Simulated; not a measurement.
# Rh2Hf4, PBEsol with spin-orbit coupling: a self-consistent calculation at fixed positions

Program: an electronic-structure code (development build), plane waves with its own PAW datasets. The cell is a known structure type with other elements put in, at an estimated volume. It was generated, and needn't be a real material.

## Input

Lengths are in Å, energies in eV and positions fractional. Keys for the starting density, mixing and convergence are left out.

```yaml
crystal:
  lattice:
    - [-3.28409576, 3.28409576, 2.69290706]
    - [3.28409576, -3.28409576, 2.69290706]
    - [3.28409576, 3.28409576, -2.69290706]
  atoms:
    - { symbol: Rh, position: [0.25, 0.25, 0.0], spin: 1, spin_axis: [0.61172, 0.61172, -0.5016] }
    - { symbol: Rh, position: [0.75, 0.75, 0.0], spin: 1, spin_axis: [0.61172, 0.61172, -0.5016] }
    - { symbol: Hf, position: [0.663, 0.163, 0.826] }
    - { symbol: Hf, position: [0.163, 0.337, 0.5] }
    - { symbol: Hf, position: [0.337, 0.837, 0.174] }
    - { symbol: Hf, position: [0.837, 0.663, 0.5] }
kpoints:
  mp_grid: { grid: [4, 4, 4], shift: [0.5, 0.5, 0.5] }
magnetization:
  noncollinear: true
  spin_orbit: true
scf:
  occupations: { method: fermi_dirac }
hamiltonian:
  pseudopotentials: { kind: paw_fr }
  xc: pbesol
basis:
  ecutwfc: 420
```

## Result

- Free energy: -75149.4301 eV per cell, -12524.9050 eV per atom (its zero depends on the PAW datasets)
- Energy extrapolated to zero smearing: -75149.2874 eV per cell
- Valence electrons: 138
- k-points at the start of the run: 20
- Spin: spinor wavefunctions, with every site's spin moment under 0.01 μB

Electrons near each atom are the smooth valence density's integral over a sphere (radii in Å: Rh 1.40, Hf 1.40). The spheres may overlap, only waves up to 11 Å⁻¹ are summed, and the values aren't ionic charges.

| Atom | Electrons |
|---|---|
| Rh 1 | 16.56 |
| Rh 2 | 16.56 |
| Hf 3 | 24.00 |
| Hf 4 | 24.00 |
| Hf 5 | 24.00 |
| Hf 6 | 24.00 |

Long-wave Fourier components of the smooth valence density, as the integral over the cell of the density times exp(-iG·r), in electrons:

| h k l | d, Å | Re | Im |
|---|---|---|---|
| 0 0 1 | 4.644 | 4.47 | 0.00 |
| 1 -1 0 | 4.644 | 4.47 | 0.00 |
| 1 -1 -1 | 3.284 | -10.7 | 0.00 |
| 1 -1 1 | 3.284 | -10.7 | 0.00 |
| 1 1 -1 | 2.693 | 44.8 | 0.00 |
| 1 0 -2 | 2.579 | 47.1 | 0.00 |
| 1 -2 0 | 2.579 | -47.1 | 0.00 |
| 1 -2 1 | 2.579 | 47.1 | 0.00 |
| 2 -1 0 | 2.579 | 47.1 | 0.00 |
| 2 -1 -1 | 2.579 | -47.1 | 0.00 |
| 0 1 1 | 2.579 | 47.1 | 0.00 |
| 0 1 -2 | 2.579 | -47.1 | 0.00 |
| 1 0 1 | 2.579 | -47.1 | 0.00 |
| 2 0 -1 | 2.330 | -31.7 | 0.00 |

This state isn't known to be the ground state.
